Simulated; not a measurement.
# Ga4Ho4Ge4, PBE: a self-consistent calculation at fixed positions

Program: an electronic-structure code (development build), plane waves with its own PAW datasets. The cell is a known structure type with other elements put in, then strained and with its atoms displaced. It was generated, and needn't be a real material.

## Input

Lengths are in Å, energies in eV and positions fractional. Keys for the starting density, mixing and convergence are left out.

```yaml
crystal:
  lattice:
    - [4.425738, -0.003031, -0.012944]
    - [-2.215494, 3.819494, -0.026195]
    - [-0.053071, -0.154661, 17.817205]
  atoms:
    - { symbol: Ga, position: [0.267906, 0.55339, 0.164104] }
    - { symbol: Ga, position: [0.622688, 0.286601, 0.662101] }
    - { symbol: Ga, position: [0.335069, 0.681699, 0.338852] }
    - { symbol: Ga, position: [0.70747, 0.336972, 0.843423] }
    - { symbol: Ho, position: [0.983195, 0.937372, 0.996298] }
    - { symbol: Ho, position: [0.017656, 0.993639, 0.490258] }
    - { symbol: Ge, position: [0.333103, 0.705973, 0.610702] }
    - { symbol: Ge, position: [0.693408, 0.363865, 0.099765] }
    - { symbol: Ge, position: [0.307652, 0.691213, 0.888109] }
    - { symbol: Ge, position: [0.691523, 0.327527, 0.379198] }
    - { symbol: Ho, position: [0.963323, 0.010702, 0.245368] }
    - { symbol: Ho, position: [0.003616, 0.052541, 0.752925] }
kpoints:
  mp_grid: { grid: [5, 5, 1], shift: [0.0, 0.0, 0.5] }
magnetization:
  spin_polarized: false
scf:
  occupations: { method: fermi_dirac }
  lower_state_search: "off"
hamiltonian:
  pseudopotentials: { kind: paw }
  xc: pbe
basis:
  ecutwfc: 420
```

## Result

- Free energy: -77585.0415 eV per cell, -6465.4201 eV per atom (its zero depends on the PAW datasets)
- Energy extrapolated to zero smearing: -77583.6404 eV per cell
- Valence electrons: 192
- k-points at the start of the run: 13
- Spin: not polarised

Electrons near each atom are the smooth valence density's integral over a sphere (radii in Å: Ga 1.40, Ho 1.40, Ge 1.40). The spheres may overlap, only waves up to 11 Å⁻¹ are summed, and the values aren't ionic charges.

| Atom | Electrons |
|---|---|
| Ga 1 | 12.10 |
| Ga 2 | 12.03 |
| Ga 3 | 12.05 |
| Ga 4 | 12.10 |
| Ho 5 | 18.86 |
| Ho 6 | 18.83 |
| Ge 7 | 12.86 |
| Ge 8 | 12.87 |
| Ge 9 | 12.95 |
| Ge 10 | 12.94 |
| Ho 11 | 19.02 |
| Ho 12 | 18.94 |

Long-wave Fourier components of the smooth valence density, as its integral over the cell times exp(-iG·r), in electrons:

| h k l | d, Å | Re | Im |
|---|---|---|---|
| 0 0 1 | 17.815 | 2.29 | -0.89 |
| 0 0 2 | 8.908 | -12.4 | 4.12 |
| 0 0 3 | 5.938 | 1.85 | -0.49 |
| 0 0 4 | 4.454 | -3.19 | 1.79 |
| 1 -1 0 | 3.831 | 11.5 | 2.01 |
| 1 0 0 | 3.826 | 28.3 | 1.94 |
| 0 1 0 | 3.817 | 19.5 | -2.73 |
| 1 0 -1 | 3.752 | 7.08 | 9.23 |
| 1 -1 1 | 3.748 | 9.67 | -9.13 |
| 0 1 -1 | 3.746 | -13.0 | -4.77 |
| 1 -1 -1 | 3.743 | -6.31 | 3.27 |
| 1 0 1 | 3.731 | 5.35 | 0.65 |
| 0 1 1 | 3.720 | -2.06 | 9.69 |
| 0 0 5 | 3.563 | 1.35 | -4.35 |

This state isn't known to be the ground state.
